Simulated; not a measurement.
# Ni2NbGa, a composed functional: a self-consistent calculation at fixed positions

Program: an electronic-structure code (development build), plane waves with its own PAW datasets. The cell is a known structure type with other elements put in, then strained and with its atoms displaced. It was generated, and needn't be a real material.

## Input

Lengths are in Å, energies in eV and positions fractional. Keys for the starting density, mixing and convergence are left out.

```yaml
crystal:
  lattice:
    - [0.019175, 2.86639, 2.896806]
    - [2.88809, 0.003663, 2.912318]
    - [2.892009, 2.885821, -0.000256]
  atoms:
    - { symbol: Ni, position: [0.25302, 0.248336, 0.268019], spin: 2.0 }
    - { symbol: Ni, position: [0.71616, 0.752962, 0.79213], spin: 2.0 }
    - { symbol: Nb, position: [0.499612, 0.503218, 0.480732], spin: 1.0 }
    - { symbol: Ga, position: [0.999653, 0.989592, 0.027753] }
kpoints:
  mp_grid: { grid: [3, 3, 3], shift: [0, 0, 0] }
magnetization:
  spin_polarized: true
scf:
  occupations: { method: fermi_dirac }
hamiltonian:
  pseudopotentials: { kind: paw }
  xc:
    exchange: pbe
    correlation: pbe
    exx: { coeff: 0.16, omega: 0.307 }
basis:
  ecutwfc: 420
```

## Result

The hybrid ran on the mesh above. Its free energy and density were then corrected to a 5×5×5 mesh, by adding the change that a PBE run showed between the two meshes.

- Free energy: -20014.5517 eV per cell, -5003.6379 eV per atom (its zero depends on the PAW datasets)
- Valence electrons: 62
- k-points at the start of the run: 14
- Spin: collinear
- Total spin moment of the cell: about 0.4 μB

Electrons near each atom are the smooth valence density's integral over a sphere (radii in Å: Ni 1.38, Nb 1.40, Ga 1.40). The spheres may overlap, only waves up to 11 Å⁻¹ are summed, and the values aren't ionic charges. The spin moments are the program's own, from other spheres that don't overlap.

| Atom | Electrons | Spin moment, μB |
|---|---|---|
| Ni 1 | 18.22 | 0.15 |
| Ni 2 | 18.26 | 0.13 |
| Nb 3 | 11.66 | 0.03 |
| Ga 4 | 12.57 | 0.01 |

Long-wave Fourier components of the smooth valence density, as the integral over the cell of the density times exp(-iG·r), in electrons:

| h k l | d, Å | Re | Im |
|---|---|---|---|
| 0 0 1 | 3.342 | 4.12 | -3.02 |
| 1 1 1 | 3.342 | 2.79 | -1.90 |
| 0 1 0 | 3.336 | 2.47 | 0.79 |
| 1 0 0 | 3.312 | -1.22 | -0.32 |
| 1 1 0 | 2.905 | -11.2 | -2.01 |
| 0 1 1 | 2.880 | -11.0 | 4.85 |
| 1 0 1 | 2.874 | -11.5 | 1.76 |
| 1 2 1 | 2.051 | 32.2 | -2.13 |
| 0 1 -1 | 2.049 | 31.6 | 5.08 |
| 1 1 2 | 2.043 | 30.9 | -7.13 |
| 1 0 -1 | 2.040 | 30.8 | 6.71 |
| 2 1 1 | 2.037 | 31.8 | -0.32 |
| 1 -1 0 | 2.026 | 31.7 | 1.77 |
| 1 2 0 | 1.752 | 5.03 | 1.08 |

This state isn't known to be the ground state. The atoms' spin moments are those before the correction to the finer mesh.
